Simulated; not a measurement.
# KCd4Si3, r2SCAN: a self-consistent calculation at fixed positions

Program: an electronic-structure code (development build), plane waves with its own PAW datasets. The cell is a known structure type with other elements put in, at an estimated volume. It was generated, and needn't be a real material.

## Input

Lengths are in Å, energies in eV and positions fractional. Keys for the starting density, mixing and convergence are left out.

```yaml
crystal:
  lattice:
    - [4.349361, 0.0, 0.0]
    - [-2.17468, 3.766662, 0.0]
    - [-2.17468, 1.255554, 11.782727]
  atoms:
    - { symbol: K, position: [0.5, 0.5, 0.5] }
    - { symbol: Cd, position: [0.09027, 0.90973, 0.27081] }
    - { symbol: Cd, position: [0.90973, 0.09027, 0.72919] }
    - { symbol: Cd, position: [0.30177, 0.69823, 0.90531] }
    - { symbol: Cd, position: [0.69823, 0.30177, 0.09469] }
    - { symbol: Si, position: [0.22904, 0.77096, 0.68712] }
    - { symbol: Si, position: [0.77096, 0.22904, 0.31288] }
    - { symbol: Si, position: [0.0, 0.0, 0.0] }
kpoints:
  mp_grid: { grid: [5, 5, 2], shift: [0.5, 0.5, 0.5] }
magnetization:
  spin_polarized: false
scf:
  occupations: { method: fermi_dirac }
  lower_state_search: "off"
hamiltonian:
  pseudopotentials: { kind: paw }
  xc: r2scan
basis:
  ecutwfc: 500
```

## Result

- Free energy: -36530.3406 eV per cell, -4566.2926 eV per atom (its zero depends on the PAW datasets)
- Energy extrapolated to zero smearing: -36530.2751 eV per cell
- Valence electrons: 101
- k-points at the start of the run: 15
- Spin: not polarised

Electrons near each atom are the smooth valence density's integral over a sphere (radii in Å: K 1.40, Cd 1.40, Si 1.40). The spheres may overlap, only waves up to 11 Å⁻¹ are summed, and the values aren't ionic charges.

| Atom | Electrons |
|---|---|
| K 1 | 7.87 |
| Cd 2 | 18.88 |
| Cd 3 | 18.88 |
| Cd 4 | 18.80 |
| Cd 5 | 18.80 |
| Si 6 | 3.28 |
| Si 7 | 3.28 |
| Si 8 | 3.15 |

Long-wave Fourier components of the smooth valence density, as its integral over the cell times exp(-iG·r), in electrons:

| h k l | d, Å | Re | Im |
|---|---|---|---|
| 0 0 1 | 11.783 | 19.3 | 0.00 |
| 0 0 2 | 5.891 | -15.0 | 0.00 |
| 0 0 3 | 3.928 | 4.74 | 0.00 |
| 0 1 0 | 3.745 | 12.2 | 0.00 |
| 1 -1 -1 | 3.745 | 12.2 | 0.00 |
| 1 0 0 | 3.745 | 12.2 | 0.00 |
| 1 -1 0 | 3.684 | -7.06 | 0.00 |
| 0 1 1 | 3.684 | -7.02 | 0.00 |
| 1 0 -1 | 3.684 | -7.02 | 0.00 |
| 0 1 -1 | 3.465 | -1.26 | 0.00 |
| 1 -1 -2 | 3.465 | -1.25 | 0.00 |
| 1 0 1 | 3.465 | -1.26 | 0.00 |
| 0 1 2 | 3.324 | -58.4 | 0.00 |
| 1 -1 1 | 3.324 | -58.4 | 0.00 |

This state isn't known to be the ground state.
